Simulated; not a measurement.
# Mg2Ge2O6, r2SCAN: a self-consistent calculation at fixed positions

Program: an electronic-structure code (development build), plane waves with its own PAW datasets. The cell is a slab in vacuum. It was generated, and needn't be a real material.

## Input

Lengths are in Å, energies in eV and positions fractional. Keys for the starting density, mixing and convergence are left out.

```yaml
crystal:
  lattice:
    - [4.971798, 0.0, 0.0]
    - [2.472159, 4.816135, 0.0]
    - [0.0, 0.0, 20.43724018]
  atoms:
    - { symbol: Mg, position: [0.409545, 0.907789, 0.52794862] }
    - { symbol: Mg, position: [0.014197, 0.663038, 0.58409257] }
    - { symbol: Ge, position: [0.704994, 0.344223, 0.48995762] }
    - { symbol: Ge, position: [0.101486, 0.498728, 0.4239392] }
    - { symbol: O, position: [0.475488, 0.505206, 0.56534493] }
    - { symbol: O, position: [0.864973, 0.575892, 0.49721043] }
    - { symbol: O, position: [0.364096, 0.665984, 0.44243176] }
    - { symbol: O, position: [0.940225, 0.085932, 0.54546805] }
    - { symbol: O, position: [0.929645, 0.255515, 0.41590743] }
    - { symbol: O, position: [0.449292, 0.184311, 0.46498665] }
kpoints:
  mp_grid: { grid: [4, 4, 1], shift: [0.0, 0.0, 0.0] }
magnetization:
  spin_polarized: false
scf:
  occupations: { method: fermi_dirac, width: 0.0854 }
  lower_state_search: "off"
hamiltonian:
  pseudopotentials: { kind: paw }
  xc: r2scan
efield:
  axis: 3
  dipole_correction: true
  amplitude: -0.286
basis:
  ecutwfc: 500
```

## Result

- Free energy: -15868.1210 eV per cell, -1586.8121 eV per atom (its zero depends on the PAW datasets)
- Energy extrapolated to zero smearing: -15868.1137 eV per cell
- Valence electrons: 84
- k-points at the start of the run: 10
- Spin: not polarised

Electrons near each atom are the smooth valence density's integral over a sphere (radii in Å: Mg 1.40, Ge 1.40, O 0.95). The spheres may overlap, only waves up to 11 Å⁻¹ are summed, and the values aren't ionic charges.

| Atom | Electrons |
|---|---|
| Mg 1 | 9.20 |
| Mg 2 | 8.93 |
| Ge 3 | 15.08 |
| Ge 4 | 13.60 |
| O 5 | 5.69 |
| O 6 | 5.91 |
| O 7 | 5.62 |
| O 8 | 5.75 |
| O 9 | 5.69 |
| O 10 | 5.75 |

Long-wave Fourier components of the smooth valence density, as the integral over the cell of the density times exp(-iG·r), in electrons:

| h k l | d, Å | Re | Im |
|---|---|---|---|
| 0 0 1 | 20.437 | -78.1 | -3.06 |
| 0 0 2 | 10.219 | 62.3 | 5.29 |
| 0 0 3 | 6.812 | -40.6 | -6.12 |
| 0 0 4 | 5.109 | 18.5 | 5.43 |
| 0 1 0 | 4.816 | -21.5 | -4.16 |
| 0 1 1 | 4.688 | 13.0 | 8.76 |
| 0 1 -1 | 4.688 | 25.5 | 0.00 |
| 1 0 0 | 4.423 | 6.28 | 0.70 |
| 1 1 0 | 4.413 | 4.78 | -1.28 |
| 0 1 2 | 4.356 | -2.15 | -13.1 |
| 0 1 -2 | 4.356 | -23.8 | 3.12 |
| 1 0 1 | 4.323 | -6.31 | -3.48 |
| 1 0 -1 | 4.323 | -2.26 | 0.42 |
| 1 1 1 | 4.313 | -6.50 | 4.97 |

This state isn't known to be the ground state.
